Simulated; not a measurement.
# O8S2Zn2, a composed functional: a self-consistent calculation at fixed positions

Program: an electronic-structure code (development build), plane waves with its own PAW datasets. The cell is a known structure type with other elements put in, then strained and with its atoms displaced. It was generated, and needn't be a real material.

## Input

Lengths are in Å, energies in eV and positions fractional. Keys for the starting density, mixing and convergence are left out.

```yaml
crystal:
  lattice:
    - [4.49076, -0.037902, -0.043401]
    - [-0.038071, 4.396148, -0.101385]
    - [-0.06058, -0.140888, 6.176647]
  atoms:
    - { symbol: O, position: [0.358139, 0.679015, 0.012131] }
    - { symbol: O, position: [0.636383, 0.173492, 0.508357] }
    - { symbol: S, position: [0.677309, 0.731533, 0.996871] }
    - { symbol: S, position: [0.342829, 0.230853, 0.501295] }
    - { symbol: O, position: [0.701982, 0.023651, 0.995654] }
    - { symbol: O, position: [0.308943, 0.541367, 0.493695] }
    - { symbol: Zn, position: [0.140203, 0.246753, 0.000381] }
    - { symbol: Zn, position: [0.857481, 0.728575, 0.504315] }
    - { symbol: O, position: [0.801356, 0.604427, 0.181404] }
    - { symbol: O, position: [0.799121, 0.603827, 0.823388] }
    - { symbol: O, position: [0.185439, 0.092845, 0.677396] }
    - { symbol: O, position: [0.208192, 0.080638, 0.330286] }
kpoints:
  mp_grid: { grid: [4, 4, 3], shift: [0.5, 0.0, 0.0] }
magnetization:
  spin_polarized: false
scf:
  occupations: { method: fermi_dirac, width: 0.1456 }
  lower_state_search: "off"
hamiltonian:
  pseudopotentials: { kind: paw }
  xc: { exchange: r2scan, correlation: pbesol }
basis:
  ecutwfc: 500
```

## Result

- Free energy: -13030.5420 eV per cell, -1085.8785 eV per atom (its zero depends on the PAW datasets)
- Energy extrapolated to zero smearing: -13030.5420 eV per cell
- Valence electrons: 84
- k-points at the start of the run: 24
- Spin: not polarised

Electrons near each atom are the smooth valence density's integral over a sphere (radii in Å: O 0.95, S 1.32, Zn 1.40). The spheres may overlap, only waves up to 11 Å⁻¹ are summed, and the values aren't ionic charges.

| Atom | Electrons |
|---|---|
| O 1 | 6.07 |
| O 2 | 6.23 |
| S 3 | 12.80 |
| S 4 | 12.35 |
| O 5 | 6.34 |
| O 6 | 6.17 |
| Zn 7 | 10.94 |
| Zn 8 | 10.98 |
| O 9 | 6.16 |
| O 10 | 6.29 |
| O 11 | 6.07 |
| O 12 | 6.23 |

Long-wave Fourier components of the smooth valence density, as its integral over the cell times exp(-iG·r), in electrons:

| h k l | d, Å | Re | Im |
|---|---|---|---|
| 0 0 1 | 6.171 | -0.33 | 0.22 |
| 1 0 0 | 4.490 | 5.13 | 0.34 |
| 0 1 0 | 4.392 | -0.14 | 1.55 |
| 1 0 -1 | 3.666 | 1.83 | 0.51 |
| 0 1 -1 | 3.659 | -2.15 | -0.80 |
| 1 0 1 | 3.596 | -0.40 | 1.94 |
| 0 1 1 | 3.503 | -0.59 | 0.06 |
| 1 -1 0 | 3.168 | 18.9 | -4.33 |
| 1 1 0 | 3.112 | -19.1 | -4.10 |
| 0 0 2 | 3.085 | 28.7 | -0.54 |
| 1 -1 1 | 2.840 | -0.81 | 17.2 |
| 1 1 -1 | 2.832 | -1.78 | -13.6 |
| 1 -1 -1 | 2.797 | -0.61 | 15.7 |
| 1 1 1 | 2.728 | -2.14 | -13.8 |

This state isn't known to be the ground state.
